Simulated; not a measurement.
# Cu2Si2Dy2, PBE +U: a self-consistent calculation at fixed positions

Program: an electronic-structure code (development build), plane waves with its own PAW datasets. The cell is strained, with displaced atoms. It was generated, and needn't be a real material.

## Input

Lengths are in Å, energies in eV and positions fractional. Keys for the starting density, mixing and convergence are left out.

```yaml
crystal:
  lattice:
    - [2.119069, 3.612503, 0.020305]
    - [-2.171596, 3.642829, -0.006648]
    - [0.04821, 0.014104, 7.730904]
  atoms:
    - { symbol: Cu, position: [0.341797, 0.326108, 0.251233] }
    - { symbol: Cu, position: [0.66445, 0.678547, 0.7492] }
    - { symbol: Si, position: [0.338324, 0.336453, 0.751435] }
    - { symbol: Si, position: [0.660075, 0.67069, 0.252441] }
    - { symbol: Dy, position: [0.00327, 0.994259, 0.000782] }
    - { symbol: Dy, position: [0.991862, 0.991596, 0.500337] }
kpoints:
  mp_grid: { grid: [5, 5, 3], shift: [0.5, 0.0, 0.0] }
magnetization:
  spin_polarized: true
scf:
  occupations: { method: fermi_dirac }
hamiltonian:
  pseudopotentials: { kind: paw }
  xc: pbe
  hubbard:
    projectors: all-electron-ortho-atomic
    sites: [{ species: Cu, l: d, u_eff: 2.48 }]
basis:
  ecutwfc: 420
```

## Result

- Free energy: -35735.7025 eV per cell, -5955.9504 eV per atom (its zero depends on the PAW datasets)
- Energy extrapolated to zero smearing: -35735.5300 eV per cell
- Valence electrons: 86
- k-points at the start of the run: 38
- Spin: collinear
- Total spin moment of the cell: about 9.5 μB

Electrons near each atom are the smooth valence density's integral over a sphere (radii in Å: Cu 1.40, Si 1.40, Dy 1.40). The spheres may overlap, only waves up to 11 Å⁻¹ are summed, and the values aren't ionic charges. The spin moments are the program's own, from other spheres that don't overlap.

| Atom | Electrons | Spin moment, μB |
|---|---|---|
| Cu 1 | 18.67 | 0.00 |
| Cu 2 | 18.67 | 0.00 |
| Si 3 | 3.37 | -0.01 |
| Si 4 | 3.37 | -0.01 |
| Dy 5 | 17.73 | 4.70 |
| Dy 6 | 17.74 | 4.70 |

Long-wave Fourier components of the smooth valence density, as its integral over the cell times exp(-iG·r), in electrons:

| h k l | d, Å | Re | Im |
|---|---|---|---|
| 0 0 1 | 7.730 | -0.26 | -0.05 |
| 0 0 2 | 3.865 | -6.60 | -0.02 |
| 0 1 0 | 3.716 | 12.7 | 1.54 |
| 1 0 0 | 3.670 | 9.89 | 0.76 |
| 1 1 0 | 3.627 | 10.2 | 2.30 |
| 0 1 -1 | 3.361 | 24.9 | -0.53 |
| 0 1 1 | 3.338 | -24.7 | 0.08 |
| 1 0 1 | 3.332 | -23.3 | -0.48 |
| 1 0 -1 | 3.299 | 23.5 | -1.44 |
| 1 1 1 | 3.289 | 23.5 | -2.07 |
| 1 1 -1 | 3.279 | -23.2 | -0.30 |
| 0 1 -2 | 2.691 | 35.9 | 1.04 |
| 1 0 2 | 2.678 | 38.6 | -0.16 |
| 0 1 2 | 2.667 | 36.2 | 0.60 |

This state isn't known to be the ground state. An open f shell has many self-consistent states, and a run often ends in a higher one.
